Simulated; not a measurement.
# Bi6S5SeO4, PBEsol: a self-consistent calculation at fixed positions

Program: an electronic-structure code (development build), plane waves with its own PAW datasets. The cell is a crystal's, with a point defect. It was generated, and needn't be a real material.

## Input

Lengths are in Å, energies in eV and positions fractional. Keys for the starting density, mixing and convergence are left out.

```yaml
crystal:
  lattice:
    - [0.056017, 3.895387, 0.016466]
    - [3.963113, 0.056017, -0.013355]
    - [2.079054, 1.890025, -21.582987]
  atoms:
    - { symbol: Bi, position: [0.057905, 0.056442, 0.888131] }
    - { symbol: Bi, position: [0.94444, 0.945778, 0.113286] }
    - { symbol: Bi, position: [0.210552, 0.214508, 0.583726] }
    - { symbol: Bi, position: [0.783513, 0.798217, 0.41785] }
    - { symbol: Bi, position: [0.376259, 0.372822, 0.236429] }
    - { symbol: Bi, position: [0.61648, 0.633427, 0.76602] }
    - { symbol: S, position: [0.142544, 0.149266, 0.706212] }
    - { symbol: S, position: [0.866855, 0.832821, 0.291051] }
    - { symbol: Se, position: [0.292072, 0.280205, 0.425203] }
    - { symbol: S, position: [0.726099, 0.714956, 0.575923] }
    - { symbol: S, position: [0.473388, 0.487292, 0.043002] }
    - { symbol: S, position: [0.52643, 0.514059, 0.956754] }
    - { symbol: O, position: [0.588614, 0.098605, 0.831813] }
    - { symbol: O, position: [0.094662, 0.587745, 0.830057] }
    - { symbol: O, position: [0.404534, 0.926911, 0.172832] }
    - { symbol: O, position: [0.919388, 0.418603, 0.16857] }
kpoints:
  mp_grid: { grid: [5, 5, 1], shift: [0.0, 0.0, 0.0] }
magnetization:
  spin_polarized: false
scf:
  occupations: { method: fermi_dirac }
  lower_state_search: "off"
hamiltonian:
  pseudopotentials: { kind: paw }
  xc: pbesol
basis:
  ecutwfc: 420
```

## Result

- Free energy: -85544.8170 eV per cell, -5346.5511 eV per atom (its zero depends on the PAW datasets)
- Energy extrapolated to zero smearing: -85544.7604 eV per cell
- Valence electrons: 160
- k-points at the start of the run: 13
- Spin: not polarised

Electrons near each atom are the smooth valence density's integral over a sphere (radii in Å: Bi 1.40, S 1.32, Se 1.40, O 0.95). The spheres may overlap, only waves up to 11 Å⁻¹ are summed, and the values aren't ionic charges.

| Atom | Electrons |
|---|---|
| Bi 1 | 12.65 |
| Bi 2 | 12.64 |
| Bi 3 | 12.69 |
| Bi 4 | 12.76 |
| Bi 5 | 12.56 |
| Bi 6 | 12.55 |
| S 7 | 5.22 |
| S 8 | 5.20 |
| Se 9 | 15.10 |
| S 10 | 5.27 |
| S 11 | 5.63 |
| S 12 | 5.64 |
| O 13 | 5.60 |
| O 14 | 5.59 |
| O 15 | 5.59 |
| O 16 | 5.59 |

Long-wave Fourier components of the smooth valence density, as its integral over the cell times exp(-iG·r), in electrons:

| h k l | d, Å | Re | Im |
|---|---|---|---|
| 0 0 1 | 21.584 | 0.00 | -4.54 |
| 0 0 2 | 10.792 | -9.40 | 8.09 |
| 0 0 3 | 7.194 | -32.3 | -8.54 |
| 0 0 4 | 5.396 | -18.5 | 9.25 |
| 0 0 5 | 4.317 | 26.0 | -7.57 |
| 0 1 1 | 3.948 | 1.20 | 8.11 |
| 0 1 0 | 3.943 | 3.71 | -9.04 |
| 1 0 0 | 3.881 | 2.48 | -9.50 |
| 1 0 1 | 3.876 | 2.45 | 7.87 |
| 0 1 2 | 3.826 | 4.01 | -6.65 |
| 0 1 -1 | 3.813 | 4.86 | 7.04 |
| 1 0 -1 | 3.767 | 5.84 | 6.57 |
| 1 0 2 | 3.751 | 3.63 | -7.25 |
| 0 1 3 | 3.610 | 9.69 | 2.28 |

This state isn't known to be the ground state.
